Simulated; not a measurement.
# WSr2O6Co, a composed functional: a self-consistent calculation at fixed positions

Program: an electronic-structure code (development build), plane waves with its own PAW datasets. The cell is strained, with displaced atoms. It was generated, and needn't be a real material.

## Input

Lengths are in Å, energies in eV and positions fractional. Keys for the starting density, mixing and convergence are left out.

```yaml
crystal:
  lattice:
    - [-0.053143, 3.880687, 3.908121]
    - [3.83192, -0.117217, 3.972195]
    - [3.831381, 3.944221, -0.116678]
  atoms:
    - { symbol: W, position: [0.010427, 0.006178, 0.988539] }
    - { symbol: Sr, position: [0.253635, 0.245622, 0.256285] }
    - { symbol: Sr, position: [0.726679, 0.761477, 0.72522] }
    - { symbol: O, position: [0.748378, 0.242976, 0.235199] }
    - { symbol: O, position: [0.267578, 0.736506, 0.254285] }
    - { symbol: O, position: [0.276867, 0.719313, 0.736161] }
    - { symbol: O, position: [0.741874, 0.239048, 0.737841] }
    - { symbol: O, position: [0.259624, 0.222266, 0.748123] }
    - { symbol: O, position: [0.737503, 0.709387, 0.255419] }
    - { symbol: Co, position: [0.5534, 0.490432, 0.513085] }
kpoints:
  mp_grid: { grid: [2, 2, 2], shift: [0, 0, 0] }
magnetization:
  spin_polarized: false
scf:
  occupations: { method: fermi_dirac }
hamiltonian:
  pseudopotentials: { kind: paw }
  xc:
    exchange: hjs_pbesol
    correlation: pbesol
    exx: { coeff: 0.248, omega: 0.172 }
basis:
  ecutwfc: 420
```

## Result

The hybrid ran on the mesh above. Its free energy and density were then corrected to a 4×4×4 mesh, by adding the change that a PBEsol run showed between the two meshes.

- Free energy: -25790.2374 eV per cell, -2579.0237 eV per atom (its zero depends on the PAW datasets)
- Valence electrons: 87
- k-points at the start of the run: 8
- Spin: not polarised

Electrons near each atom are the smooth valence density's integral over a sphere (radii in Å: W 1.40, Sr 1.40, O 0.95, Co 1.39). The spheres may overlap, only waves up to 11 Å⁻¹ are summed, and the values aren't ionic charges.

| Atom | Electrons |
|---|---|
| W 1 | 12.95 |
| Sr 2 | 8.02 |
| Sr 3 | 8.04 |
| O 4 | 5.77 |
| O 5 | 5.66 |
| O 6 | 5.77 |
| O 7 | 5.85 |
| O 8 | 5.76 |
| O 9 | 5.81 |
| Co 10 | 18.69 |

Long-wave Fourier components of the smooth valence density, as its integral over the cell times exp(-iG·r), in electrons:

| h k l | d, Å | Re | Im |
|---|---|---|---|
| 0 1 0 | 4.618 | -5.09 | -1.32 |
| 0 0 1 | 4.617 | -6.55 | 1.78 |
| 1 0 0 | 4.524 | -7.44 | 4.08 |
| 1 1 1 | 4.442 | -3.94 | 4.63 |
| 1 1 0 | 3.995 | 20.9 | -6.66 |
| 1 0 1 | 3.968 | 20.2 | -6.91 |
| 0 1 1 | 3.858 | 21.1 | 0.55 |
| 0 1 -1 | 2.881 | 18.9 | -1.94 |
| 1 0 -1 | 2.795 | 18.1 | -3.07 |
| 1 -1 0 | 2.786 | 17.5 | -3.25 |
| 1 2 1 | 2.756 | 18.4 | -7.76 |
| 2 1 1 | 2.753 | 15.3 | -8.79 |
| 1 1 2 | 2.747 | 16.7 | -4.59 |
| 1 1 -1 | 2.436 | -4.03 | 1.28 |

This state isn't known to be the ground state.
